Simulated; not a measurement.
# Zn2GaCuS4Cd, revPBE: a self-consistent calculation at fixed positions

Program: an electronic-structure code (development build), plane waves with its own PAW datasets. The cell is a crystal's, with a point defect. It was generated, and needn't be a real material.

## Input

Lengths are in Å, energies in eV and positions fractional. Keys for the starting density, mixing and convergence are left out.

```yaml
crystal:
  lattice:
    - [-0.075809, 5.677153, -0.104638]
    - [5.670422, -0.075809, 0.13598]
    - [2.663075, 2.903964, -5.642945]
  atoms:
    - { symbol: Zn, position: [0.754442, 0.254766, 0.505437] }
    - { symbol: Zn, position: [0.247106, 0.737685, 0.524339] }
    - { symbol: Ga, position: [0.000324, 0.022316, 9.6e-05] }
    - { symbol: Cu, position: [0.530343, 0.513709, 0.004422] }
    - { symbol: S, position: [0.635795, 0.653853, 0.232186] }
    - { symbol: S, position: [0.379917, 0.887828, 0.758261] }
    - { symbol: S, position: [0.120539, 0.127918, 0.261033] }
    - { symbol: S, position: [0.885535, 0.378622, 0.742462] }
    - { symbol: Cd, position: [0.481653, 0.999008, 0.977679] }
kpoints:
  mp_grid: { grid: [4, 4, 3], shift: [0.5, 0.0, 0.0] }
magnetization:
  spin_polarized: false
scf:
  occupations: { method: fermi_dirac }
  lower_state_search: "off"
hamiltonian:
  pseudopotentials: { kind: paw }
  xc: revpbe
total_charge: 2
basis:
  ecutwfc: 420
```

## Result

- Free energy: -28957.9837 eV per cell, -3217.5537 eV per atom (its zero depends on the PAW datasets)
- Energy extrapolated to zero smearing: -28957.9823 eV per cell
- Valence electrons: 98
- k-points at the start of the run: 24
- Spin: not polarised

Electrons near each atom are the smooth valence density's integral over a sphere (radii in Å: Zn 1.40, Ga 1.40, Cu 1.40, S 1.32, Cd 1.40). The spheres may overlap, only waves up to 11 Å⁻¹ are summed, and the values aren't ionic charges.

| Atom | Electrons |
|---|---|
| Zn 1 | 11.09 |
| Zn 2 | 10.99 |
| Ga 3 | 11.88 |
| Cu 4 | 18.35 |
| S 5 | 5.30 |
| S 6 | 5.56 |
| S 7 | 5.27 |
| S 8 | 5.34 |
| Cd 9 | 19.15 |

Long-wave Fourier components of the smooth valence density, as its integral over the cell times exp(-iG·r), in electrons:

| h k l | d, Å | Re | Im |
|---|---|---|---|
| 0 0 1 | 5.651 | 25.3 | 3.90 |
| 0 1 0 | 5.162 | 10.6 | 0.29 |
| 1 0 1 | 5.144 | -21.9 | -0.64 |
| 1 0 0 | 4.999 | -21.6 | 1.44 |
| 0 1 1 | 4.971 | 11.0 | 3.42 |
| 1 -1 0 | 4.060 | -8.42 | -0.84 |
| 1 1 1 | 3.958 | -8.45 | -8.97 |
| 1 -1 1 | 3.394 | 28.8 | -19.0 |
| 1 1 0 | 3.254 | 25.7 | -18.6 |
| 1 1 2 | 3.230 | 28.6 | -3.00 |
| 1 -1 -1 | 3.208 | 27.0 | 13.3 |
| 0 1 -1 | 3.207 | 9.40 | -1.20 |
| 1 0 2 | 3.191 | -18.8 | -1.28 |
| 1 0 -1 | 3.088 | -21.2 | 2.93 |

This state isn't known to be the ground state.
